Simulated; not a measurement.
# CoSc, r2SCAN: a self-consistent calculation at fixed positions

Program: an electronic-structure code (development build), plane waves with its own PAW datasets. The cell is a known structure type with other elements put in, then strained and with its atoms displaced. It was generated, and needn't be a real material.

## Input

Lengths are in Å, energies in eV and positions fractional. Keys for the starting density, mixing and convergence are left out.

```yaml
crystal:
  lattice:
    - [3.056082, -0.096798, -0.037564]
    - [-0.096798, 3.161288, -0.046213]
    - [-0.037564, -0.046213, 3.262875]
  atoms:
    - { symbol: Co, position: [0.985484, 0.899259, 0.042008] }
    - { symbol: Sc, position: [0.557908, 0.496257, 0.514682] }
kpoints:
  mp_grid: { grid: [6, 6, 6], shift: [0.0, 0.0, 0.0] }
magnetization:
  spin_polarized: false
scf:
  occupations: { method: tetrahedron }
  lower_state_search: "off"
hamiltonian:
  pseudopotentials: { kind: paw }
  xc: r2scan
basis:
  ecutwfc: 500
```

## Result

- Free energy: -7272.1587 eV per cell, -3636.0794 eV per atom (its zero depends on the PAW datasets)
- Valence electrons: 28
- k-points at the start of the run: 112
- Spin: not polarised

Electrons near each atom are the smooth valence density's integral over a sphere (radii in Å: Co 1.39, Sc 1.40). The spheres may overlap, only waves up to 11 Å⁻¹ are summed, and the values aren't ionic charges.

| Atom | Electrons |
|---|---|
| Co 1 | 16.70 |
| Sc 2 | 9.77 |

Long-wave Fourier components of the smooth valence density, as its integral over the cell times exp(-iG·r), in electrons:

| h k l | d, Å | Re | Im |
|---|---|---|---|
| 0 0 1 | 3.261 | 6.01 | -2.83 |
| 0 1 0 | 3.156 | 3.84 | 7.57 |
| 1 0 0 | 3.051 | 6.70 | 3.48 |
| 0 1 -1 | 2.302 | 11.4 | 8.91 |
| 1 -1 0 | 2.266 | 13.5 | -7.26 |
| 1 0 -1 | 2.256 | 14.4 | 2.41 |
| 0 1 1 | 2.235 | 14.4 | 3.45 |
| 1 0 1 | 2.200 | 14.3 | -3.79 |
| 1 1 0 | 2.128 | 11.7 | 5.22 |
| 1 -1 1 | 1.863 | 2.91 | -4.73 |
| 1 -1 -1 | 1.858 | 5.04 | -1.37 |
| 1 1 -1 | 1.814 | 1.34 | 8.11 |
| 1 1 1 | 1.752 | 4.50 | 5.12 |
| 0 0 2 | 1.631 | 9.56 | -4.46 |

This state isn't known to be the ground state.
